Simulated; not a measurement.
# TiNaO2, PBE: a self-consistent calculation at fixed positions

Program: an electronic-structure code (development build), plane waves with its own PAW datasets. The cell is a known structure type with other elements put in, at an estimated volume. It was generated, and needn't be a real material.

## Input

Lengths are in Å, energies in eV and positions fractional. Keys for the starting density, mixing and convergence are left out.

```yaml
crystal:
  lattice:
    - [1.52075427, 2.6340233, 0.0]
    - [-1.52075427, 2.6340233, 0.0]
    - [0.0, -1.7560122, 5.53972011]
  atoms:
    - { symbol: Ti, position: [0.5, 0.5, 0.5], spin: 1, spin_axis: [1.0, 0.0, 0.0] }
    - { symbol: Na, position: [0.0, 0.0, 0.0] }
    - { symbol: O, position: [0.235, 0.235, 0.705] }
    - { symbol: O, position: [0.765, 0.765, 0.295] }
kpoints:
  mp_grid: { grid: [7, 7, 3], shift: [0.0, 0.0, 0.0] }
magnetization:
  noncollinear: true
  spin_orbit: false
  spin_spiral: { q: [0.0, 0.0, 0.5] }
scf:
  occupations: { method: fermi_dirac, width: 0.0876 }
hamiltonian:
  pseudopotentials: { kind: paw }
  xc: pbe
basis:
  ecutwfc: 420
```

## Result

- Free energy: -5125.7843 eV per cell, -1281.4461 eV per atom (its zero depends on the PAW datasets)
- Energy extrapolated to zero smearing: -5125.7619 eV per cell
- Valence electrons: 33
- k-points at the start of the run: 44
- Spin: spinor wavefunctions

Electrons near each atom are the smooth valence density's integral over a sphere (radii in Å: Ti 1.40, Na 1.40, O 0.95). The spheres may overlap, only waves up to 11 Å⁻¹ are summed, and the values aren't ionic charges. The spin moments are the program's own, under a smooth weight round each atom that overlaps its neighbours', so an atom can show some of a neighbour's spin and they needn't add up to the total. Each is in the spiral's frame at its atom.

| Atom | Electrons | Spin moment (x, y, z), μB |
|---|---|---|
| Ti 1 | 11.38 | 0.55, 0.00, 0.00 |
| Na 2 | 8.48 | 0.00, 0.00, 0.00 |
| O 3 | 5.71 | 0.07, -0.05, 0.00 |
| O 4 | 5.71 | 0.07, 0.05, 0.00 |

Long-wave Fourier components of the smooth valence density, as its integral over the cell times exp(-iG·r), in electrons:

| h k l | d, Å | Re | Im |
|---|---|---|---|
| 0 0 1 | 5.540 | -5.14 | 0.00 |
| 0 0 2 | 2.770 | 5.95 | 0.00 |
| 0 1 0 | 2.602 | 0.59 | 0.00 |
| 1 0 0 | 2.602 | 0.59 | 0.00 |
| 1 1 -1 | 2.602 | 0.59 | 0.00 |
| 0 1 -1 | 2.511 | 4.64 | 0.00 |
| 1 0 -1 | 2.511 | 4.64 | 0.00 |
| 1 1 0 | 2.511 | 4.64 | 0.00 |
| 0 1 1 | 2.225 | 17.7 | 0.00 |
| 1 0 1 | 2.225 | 17.7 | 0.00 |
| 1 1 -2 | 2.225 | 17.7 | 0.00 |
| 0 1 -2 | 2.064 | 3.26 | 0.00 |
| 1 0 -2 | 2.064 | 3.26 | 0.00 |
| 1 1 1 | 2.064 | 3.26 | 0.00 |

This state isn't known to be the ground state.
